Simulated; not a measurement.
# N6H6Te2, r2SCAN: a self-consistent calculation at fixed positions

Program: an electronic-structure code (development build), plane waves with its own PAW datasets. The cell is a known structure type with other elements put in, then strained and with its atoms displaced. It was generated, and needn't be a real material.

## Input

Lengths are in Å, energies in eV and positions fractional. Keys for the starting density, mixing and convergence are left out.

```yaml
crystal:
  lattice:
    - [6.505486, -0.030762, -0.236842]
    - [-3.279383, 5.704947, 0.255733]
    - [-0.134063, 0.089749, 3.635535]
  atoms:
    - { symbol: "N", position: [0.396476, 0.3124, 0.250588] }
    - { symbol: "N", position: [0.085979, 0.396873, 0.754836] }
    - { symbol: "N", position: [0.686824, 0.086382, 0.248649] }
    - { symbol: "N", position: [0.605436, 0.688809, 0.747315] }
    - { symbol: "N", position: [0.915898, 0.606913, 0.249097] }
    - { symbol: "N", position: [0.311012, 0.914757, 0.756151] }
    - { symbol: H, position: [0.257219, 0.143933, 0.250548] }
    - { symbol: H, position: [0.118828, 0.260287, 0.7522] }
    - { symbol: H, position: [0.856825, 0.111842, 0.247347] }
    - { symbol: H, position: [0.743545, 0.856709, 0.752892] }
    - { symbol: H, position: [0.885387, 0.742338, 0.251303] }
    - { symbol: H, position: [0.144597, 0.885895, 0.753945] }
    - { symbol: Te, position: [0.334169, 0.666659, 0.251976] }
    - { symbol: Te, position: [0.668411, 0.333844, 0.743704] }
kpoints:
  mp_grid: { grid: [3, 3, 5], shift: [0.5, 0.0, 0.5] }
magnetization:
  spin_polarized: false
scf:
  occupations: { method: fermi_dirac }
  lower_state_search: "off"
hamiltonian:
  pseudopotentials: { kind: paw }
  xc: r2scan
basis:
  ecutwfc: 500
```

## Result

- Free energy: -16381.7653 eV per cell, -1170.1261 eV per atom (its zero depends on the PAW datasets)
- Energy extrapolated to zero smearing: -16381.6908 eV per cell
- Valence electrons: 68
- k-points at the start of the run: 23
- Spin: not polarised

Electrons near each atom are the smooth valence density's integral over a sphere (radii in Å: N 1.02, H 0.66, Te 1.40). The spheres may overlap, only waves up to 11 Å⁻¹ are summed, and the values aren't ionic charges.

| Atom | Electrons |
|---|---|
| N 1 | 4.83 |
| N 2 | 4.82 |
| N 3 | 4.82 |
| N 4 | 4.83 |
| N 5 | 4.84 |
| N 6 | 4.85 |
| H 7 | 0.97 |
| H 8 | 0.96 |
| H 9 | 0.95 |
| H 10 | 0.97 |
| H 11 | 0.99 |
| H 12 | 1.00 |
| Te 13 | 13.62 |
| Te 14 | 13.62 |

Long-wave Fourier components of the smooth valence density, as its integral over the cell times exp(-iG·r), in electrons:

| h k l | d, Å | Re | Im |
|---|---|---|---|
| 0 1 0 | 5.684 | -14.0 | 0.10 |
| 1 -1 0 | 5.654 | -13.9 | -0.04 |
| 1 0 0 | 5.622 | -13.9 | 0.05 |
| 0 0 1 | 3.625 | -0.27 | -0.01 |
| 1 -2 0 | 3.282 | 10.7 | -0.22 |
| 1 1 0 | 3.263 | 10.9 | -0.02 |
| 2 -1 0 | 3.246 | 11.0 | -0.26 |
| 1 -1 -1 | 3.181 | -10.2 | 0.33 |
| 0 1 1 | 3.126 | 10.4 | 0.14 |
| 1 0 -1 | 3.103 | 10.4 | -0.56 |
| 1 0 1 | 2.994 | -9.44 | -0.22 |
| 0 1 -1 | 2.992 | -9.36 | 0.21 |
| 1 -1 1 | 2.937 | 9.54 | 0.12 |
| 0 2 0 | 2.842 | -9.84 | 0.03 |

This state isn't known to be the ground state.
